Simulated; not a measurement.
# Ca2Mo2O8, revPBE with spin-orbit coupling: a self-consistent calculation at fixed positions

Program: an electronic-structure code (development build), plane waves with its own PAW datasets. The cell is strained, with displaced atoms. It was generated, and needn't be a real material.

## Input

Lengths are in Å, energies in eV and positions fractional. Keys for the starting density, mixing and convergence are left out.

```yaml
crystal:
  lattice:
    - [-2.58955139, 5.49430458, 2.64814576]
    - [2.49196797, -5.53685014, 2.72654614]
    - [2.62695528, 5.55433652, -2.7372179]
  atoms:
    - { symbol: Ca, position: [0.61660926, 0.24728565, 0.8483529] }
    - { symbol: Ca, position: [0.38204442, 0.74355123, 0.12998707] }
    - { symbol: Mo, position: [0.12945719, 0.25162857, 0.37990972] }
    - { symbol: Mo, position: [0.8770844, 0.74984472, 0.63622158] }
    - { symbol: O, position: [0.18927058, 0.12459529, 0.86633506] }
    - { symbol: O, position: [0.74984084, 0.38888212, 0.56328772] }
    - { symbol: O, position: [0.80619086, 0.84369193, 0.10224869] }
    - { symbol: O, position: [0.25245222, 0.62994766, 0.45755822] }
    - { symbol: O, position: [0.03234798, 0.32030323, 0.72471672] }
    - { symbol: O, position: [0.39297806, 0.18708985, 0.23944455] }
    - { symbol: O, position: [0.97557322, 0.70748517, 0.30297355] }
    - { symbol: O, position: [0.6174695, 0.8348565, 0.78688767] }
kpoints:
  mp_grid: { grid: [4, 5, 4], shift: [0.5, 0.5, 0.0] }
magnetization:
  noncollinear: true
  spin_orbit: true
scf:
  occupations: { method: methfessel_paxton, width: 0.0574 }
hamiltonian:
  pseudopotentials: { kind: paw_fr }
  xc: revpbe
basis:
  ecutwfc: 420
```

## Result

- Free energy: -18122.3354 eV per cell, -1510.1946 eV per atom (its zero depends on the PAW datasets)
- Energy extrapolated to zero smearing: -18122.3354 eV per cell
- Valence electrons: 96
- k-points at the start of the run: 40
- Spin: spinor wavefunctions, with every site's spin moment under 0.01 μB

Electrons near each atom are the smooth valence density's integral over a sphere (radii in Å: Ca 1.40, Mo 1.40, O 0.95). The spheres may overlap, only waves up to 11 Å⁻¹ are summed, and the values aren't ionic charges.

| Atom | Electrons |
|---|---|
| Ca 1 | 8.54 |
| Ca 2 | 8.50 |
| Mo 3 | 13.81 |
| Mo 4 | 14.57 |
| O 5 | 5.89 |
| O 6 | 5.98 |
| O 7 | 5.74 |
| O 8 | 5.83 |
| O 9 | 5.65 |
| O 10 | 5.70 |
| O 11 | 5.65 |
| O 12 | 5.69 |

Long-wave Fourier components of the smooth valence density, as its integral over the cell times exp(-iG·r), in electrons:

| h k l | d, Å | Re | Im |
|---|---|---|---|
| 1 -1 1 | 5.524 | 2.25 | 0.84 |
| 0 1 -1 | 4.863 | 9.25 | 1.32 |
| 1 0 0 | 4.803 | 9.90 | -0.24 |
| 0 0 1 | 4.655 | -8.08 | 2.93 |
| 1 -1 0 | 4.632 | 8.31 | -1.25 |
| 1 0 -1 | 3.744 | 1.99 | 0.55 |
| 0 1 0 | 3.669 | -0.17 | 1.14 |
| 0 1 -2 | 3.122 | -29.3 | 0.70 |
| 2 -1 0 | 3.077 | 26.5 | -0.59 |
| 1 -2 1 | 3.065 | 26.0 | -0.95 |
| 1 -2 2 | 3.061 | -5.60 | 1.86 |
| 1 0 1 | 3.048 | -28.7 | 2.25 |
| 2 -1 1 | 3.015 | -6.89 | 1.60 |
| 1 -1 2 | 2.998 | -5.51 | 3.43 |

This state isn't known to be the ground state.
